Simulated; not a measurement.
# ZnRh, a composed functional +U: a self-consistent calculation at fixed positions

Program: an electronic-structure code (development build), plane waves with its own PAW datasets. The cell is a known structure type with other elements put in, at an estimated volume. It was generated, and needn't be a real material.

## Input

Lengths are in Å, energies in eV and positions fractional. Keys for the starting density, mixing and convergence are left out.

```yaml
crystal:
  lattice:
    - [0.0, 2.8014097, 2.8014097]
    - [2.8014097, 0.0, 2.8014097]
    - [2.8014097, 2.8014097, 0.0]
  atoms:
    - { symbol: Zn, position: [0.25, 0.25, 0.25] }
    - { symbol: Rh, position: [0.0, 0.0, 0.0] }
kpoints:
  mp_grid: { grid: [6, 6, 6], shift: [0.0, 0.0, 0.0] }
magnetization:
  spin_polarized: false
scf:
  occupations: { method: gaussian, width: 0.018 }
  lower_state_search: "off"
hamiltonian:
  pseudopotentials: { kind: paw }
  xc:
    exchange: { pbe: { weight: 1.0, kappa: 0.716, mu: 0.214 } }
    correlation: lda
  hubbard:
    projectors: all-electron-ortho-atomic
    sites: [{ species: Rh, l: d, u_eff: 3.38 }]
basis:
  ecutwfc: 420
```

## Result

- Free energy: -9793.6305 eV per cell, -4896.8153 eV per atom (its zero depends on the PAW datasets)
- Energy extrapolated to zero smearing: -9793.6300 eV per cell
- Valence electrons: 29
- k-points at the start of the run: 16
- Spin: not polarised

Electrons near each atom are the smooth valence density's integral over a sphere (radii in Å: Zn 1.40, Rh 1.40). The spheres may overlap, only waves up to 11 Å⁻¹ are summed, and the values aren't ionic charges.

| Atom | Electrons |
|---|---|
| Zn 1 | 11.41 |
| Rh 2 | 16.27 |

Eigenvalues of the Hubbard occupation matrices (for one spin):

- Rh 2 4d: 0.87 0.87 0.87 0.95 0.95

Long-wave Fourier components of the smooth valence density, as its integral over the cell times exp(-iG·r), in electrons:

| h k l | d, Å | Re | Im |
|---|---|---|---|
| 0 0 1 | 3.235 | 11.5 | -8.76 |
| 0 1 0 | 3.235 | 11.5 | -8.76 |
| 1 0 0 | 3.235 | 11.5 | -8.76 |
| 1 1 1 | 3.235 | 11.5 | 8.76 |
| 0 1 1 | 2.801 | 2.10 | 0.00 |
| 1 0 1 | 2.801 | 2.10 | 0.00 |
| 1 1 0 | 2.801 | 2.10 | 0.00 |
| 1 2 1 | 1.981 | 13.1 | 0.00 |
| 2 1 1 | 1.981 | 13.1 | 0.00 |
| 0 1 -1 | 1.981 | 13.1 | 0.00 |
| 1 0 -1 | 1.981 | 13.1 | 0.00 |
| 1 1 2 | 1.981 | 13.1 | 0.00 |
| 1 -1 0 | 1.981 | 13.1 | 0.00 |
| 0 1 2 | 1.689 | 5.00 | 5.47 |

This state isn't known to be the ground state.
